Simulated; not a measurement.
# GeSn2Rh3Ho3, r2SCAN: a self-consistent calculation at fixed positions

Program: an electronic-structure code (development build), plane waves with its own PAW datasets. The cell is a crystal's, with a point defect. It was generated, and needn't be a real material.

## Input

Lengths are in Å, energies in eV and positions fractional. Keys for the starting density, mixing and convergence are left out.

```yaml
crystal:
  lattice:
    - [3.634469, 6.303442, -0.001042]
    - [-3.689704, 6.335332, -0.043955]
    - [0.021448, -0.012984, 3.640736]
  atoms:
    - { symbol: Ge, position: [0.733942, 0.263188, 0.499221] }
    - { symbol: Sn, position: [0.258809, 0.005136, 0.509137] }
    - { symbol: Sn, position: [0.009073, 0.735795, 0.486232] }
    - { symbol: Rh, position: [0.991634, 0.994923, 0.016759] }
    - { symbol: Ho, position: [0.410304, 0.578716, 0.991478] }
    - { symbol: Ho, position: [0.602491, 0.003193, 0.99497] }
    - { symbol: Ho, position: [0.003457, 0.40895, 0.97651] }
    - { symbol: Rh, position: [0.344774, 0.333811, 0.510975] }
    - { symbol: Rh, position: [0.669284, 0.667568, 0.522957] }
kpoints:
  mp_grid: { grid: [3, 3, 5], shift: [0.0, 0.5, 0.5] }
magnetization:
  spin_polarized: false
scf:
  occupations: { method: fermi_dirac }
  lower_state_search: standard
hamiltonian:
  pseudopotentials: { kind: paw }
  xc: r2scan
basis:
  ecutwfc: 500
```

## Result

- Free energy: -69616.9405 eV per cell, -7735.2156 eV per atom (its zero depends on the PAW datasets)
- Energy extrapolated to zero smearing: -69616.3982 eV per cell
- Valence electrons: 156
- k-points at the start of the run: 23
- Spin: not polarised

Electrons near each atom are the smooth valence density's integral over a sphere (radii in Å: Ge 1.40, Sn 1.40, Rh 1.40, Ho 1.40). The spheres may overlap, only waves up to 11 Å⁻¹ are summed, and the values aren't ionic charges.

| Atom | Electrons |
|---|---|
| Ge 1 | 13.09 |
| Sn 2 | 12.49 |
| Sn 3 | 12.61 |
| Rh 4 | 16.59 |
| Ho 5 | 19.10 |
| Ho 6 | 19.11 |
| Ho 7 | 19.08 |
| Rh 8 | 16.55 |
| Rh 9 | 16.43 |

Long-wave Fourier components of the smooth valence density, as its integral over the cell times exp(-iG·r), in electrons:

| h k l | d, Å | Re | Im |
|---|---|---|---|
| 0 1 0 | 6.361 | -3.44 | -1.98 |
| 1 1 0 | 6.319 | -0.11 | 5.28 |
| 1 0 0 | 6.313 | -2.61 | 2.15 |
| 1 2 0 | 3.665 | 6.74 | 8.58 |
| 1 -1 0 | 3.662 | 7.54 | 9.21 |
| 0 0 1 | 3.640 | 3.53 | 4.57 |
| 2 1 0 | 3.638 | 4.98 | -10.6 |
| 0 2 0 | 3.180 | 17.8 | 0.92 |
| 0 1 -1 | 3.178 | 4.74 | 4.80 |
| 1 1 -1 | 3.164 | 1.26 | 6.33 |
| 1 0 1 | 3.163 | 6.70 | -2.27 |
| 2 2 0 | 3.159 | 15.5 | 5.25 |
| 2 0 0 | 3.156 | 15.2 | -1.38 |
| 1 1 1 | 3.145 | 6.77 | -1.28 |

This state isn't known to be the ground state.
